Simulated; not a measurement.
# CoCl2, r2SCANh: a self-consistent calculation at fixed positions

Program: an electronic-structure code (development build), plane waves with its own PAW datasets. The cell is strained, with displaced atoms. It was generated, and needn't be a real material.

## Input

Lengths are in Å, energies in eV and positions fractional. Keys for the starting density, mixing and convergence are left out.

```yaml
crystal:
  lattice:
    - [3.482132, -0.020138, 0.018308]
    - [-1.758506, 3.053233, 0.068399]
    - [-1.717063, 1.170294, 5.795779]
  atoms:
    - { symbol: Co, position: [0.96619, 0.013079, 0.995227], spin: 3.0 }
    - { symbol: Cl, position: [0.54237, 0.387649, 0.71899], spin: 0.0 }
    - { symbol: Cl, position: [0.368688, 0.574849, 0.242042], spin: 0.0 }
kpoints:
  mp_grid: { grid: [4, 4, 2], shift: [0, 0, 0] }
magnetization:
  spin_polarized: true
scf:
  occupations: { method: fermi_dirac, width: 0.0306 }
hamiltonian:
  pseudopotentials: { kind: paw }
  xc: r2scanh
basis:
  ecutwfc: 500
```

## Result

The hybrid ran on the mesh above. Its free energy and density were then corrected to a 6×6×3 mesh, by adding the change that an r2SCAN run showed between the two meshes.

- Free energy: -7300.3425 eV per cell, -2433.4475 eV per atom (its zero depends on the PAW datasets)
- Valence electrons: 31
- k-points at the start of the run: 20
- Spin: collinear
- Total spin moment of the cell: about 3.0 μB

Electrons near each atom are the smooth valence density's integral over a sphere (radii in Å: Co 1.39, Cl 1.28). The spheres may overlap, only waves up to 11 Å⁻¹ are summed, and the values aren't ionic charges. The spin moments are the program's own, from other spheres that don't overlap.

| Atom | Electrons | Spin moment, μB |
|---|---|---|
| Co 1 | 15.91 | 2.67 |
| Cl 2 | 6.26 | 0.12 |
| Cl 3 | 6.29 | 0.12 |

Long-wave Fourier components of the smooth valence density, as its integral over the cell times exp(-iG·r), in electrons:

| h k l | d, Å | Re | Im |
|---|---|---|---|
| 0 0 1 | 5.773 | 14.4 | 0.40 |
| 1 -1 -1 | 3.000 | 5.41 | 3.00 |
| 1 0 0 | 2.979 | 6.38 | 0.97 |
| 0 1 0 | 2.969 | 6.62 | -1.69 |
| 0 1 1 | 2.915 | 16.2 | 0.33 |
| 0 0 2 | 2.887 | 5.78 | -0.90 |
| 1 -1 0 | 2.852 | 14.2 | 3.94 |
| 1 0 -1 | 2.810 | 15.4 | 2.74 |
| 1 0 1 | 2.510 | 8.72 | 1.75 |
| 1 -1 -2 | 2.505 | 9.40 | 2.78 |
| 0 1 -1 | 2.431 | 8.52 | -1.25 |
| 0 1 2 | 2.345 | 14.0 | 0.92 |
| 1 -1 1 | 2.266 | 13.4 | 4.37 |
| 1 0 -2 | 2.233 | 13.4 | 1.70 |

This state isn't known to be the ground state.
